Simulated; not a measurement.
# Cs2Pb2F6, PBE: a self-consistent calculation at fixed positions

Program: an electronic-structure code (development build), plane waves with its own PAW datasets. The cell is strained, with displaced atoms. It was generated, and needn't be a real material.

## Input

Lengths are in Å, energies in eV and positions fractional. Keys for the starting density, mixing and convergence are left out.

```yaml
crystal:
  lattice:
    - [3.427771, 2.002186, 5.253295]
    - [-3.42009, 2.029696, 5.238276]
    - [0.027665, -3.8551, 5.180727]
  atoms:
    - { symbol: Cs, position: [0.248976, 0.254006, 0.241881] }
    - { symbol: Cs, position: [0.747927, 0.748873, 0.753624] }
    - { symbol: Pb, position: [0.989294, 0.992782, 0.986652] }
    - { symbol: Pb, position: [0.492785, 0.487294, 0.497277] }
    - { symbol: F, position: [0.777182, 0.683614, 0.297757] }
    - { symbol: F, position: [0.305994, 0.783495, 0.670392] }
    - { symbol: F, position: [0.688588, 0.276016, 0.772133] }
    - { symbol: F, position: [0.782427, 0.191387, 0.277121] }
    - { symbol: F, position: [0.178499, 0.284218, 0.786072] }
    - { symbol: F, position: [0.296934, 0.785502, 0.166762] }
kpoints:
  mp_grid: { grid: [3, 3, 4], shift: [0.5, 0.5, 0.0] }
magnetization:
  spin_polarized: false
scf:
  occupations: { method: fermi_dirac }
  lower_state_search: "off"
hamiltonian:
  pseudopotentials: { kind: paw }
  xc: pbe
basis:
  ecutwfc: 420
```

## Result

- Free energy: -40012.6439 eV per cell, -4001.2644 eV per atom (its zero depends on the PAW datasets)
- Energy extrapolated to zero smearing: -40012.6439 eV per cell
- Valence electrons: 88
- k-points at the start of the run: 19
- Spin: not polarised

Electrons near each atom are the smooth valence density's integral over a sphere (radii in Å: Cs 1.40, Pb 1.40, F 0.96). The spheres may overlap, only waves up to 11 Å⁻¹ are summed, and the values aren't ionic charges.

| Atom | Electrons |
|---|---|
| Cs 1 | 6.70 |
| Cs 2 | 6.70 |
| Pb 3 | 11.86 |
| Pb 4 | 11.92 |
| F 5 | 6.68 |
| F 6 | 6.69 |
| F 7 | 6.70 |
| F 8 | 6.69 |
| F 9 | 6.68 |
| F 10 | 6.68 |

Long-wave Fourier components of the smooth valence density, as the integral over the cell of the density times exp(-iG·r), in electrons:

| h k l | d, Å | Re | Im |
|---|---|---|---|
| 0 1 0 | 5.565 | -0.13 | -0.54 |
| 1 0 0 | 5.545 | -1.44 | 0.86 |
| 0 0 1 | 5.457 | -0.14 | 0.95 |
| 1 1 1 | 5.223 | -0.06 | 0.49 |
| 1 1 0 | 4.749 | 20.7 | -4.76 |
| 1 0 1 | 4.715 | 21.5 | -3.96 |
| 0 1 1 | 4.676 | 21.6 | -2.80 |
| 1 -1 0 | 3.424 | 12.3 | 1.77 |
| 0 1 -1 | 3.409 | 13.3 | -0.59 |
| 1 0 -1 | 3.386 | 13.1 | -1.10 |
| 2 1 1 | 3.286 | 12.3 | -1.80 |
| 1 2 1 | 3.281 | 12.2 | 0.85 |
| 1 1 2 | 3.225 | 11.8 | -3.42 |
| 1 -1 1 | 2.912 | -0.90 | 1.20 |

This state isn't known to be the ground state.
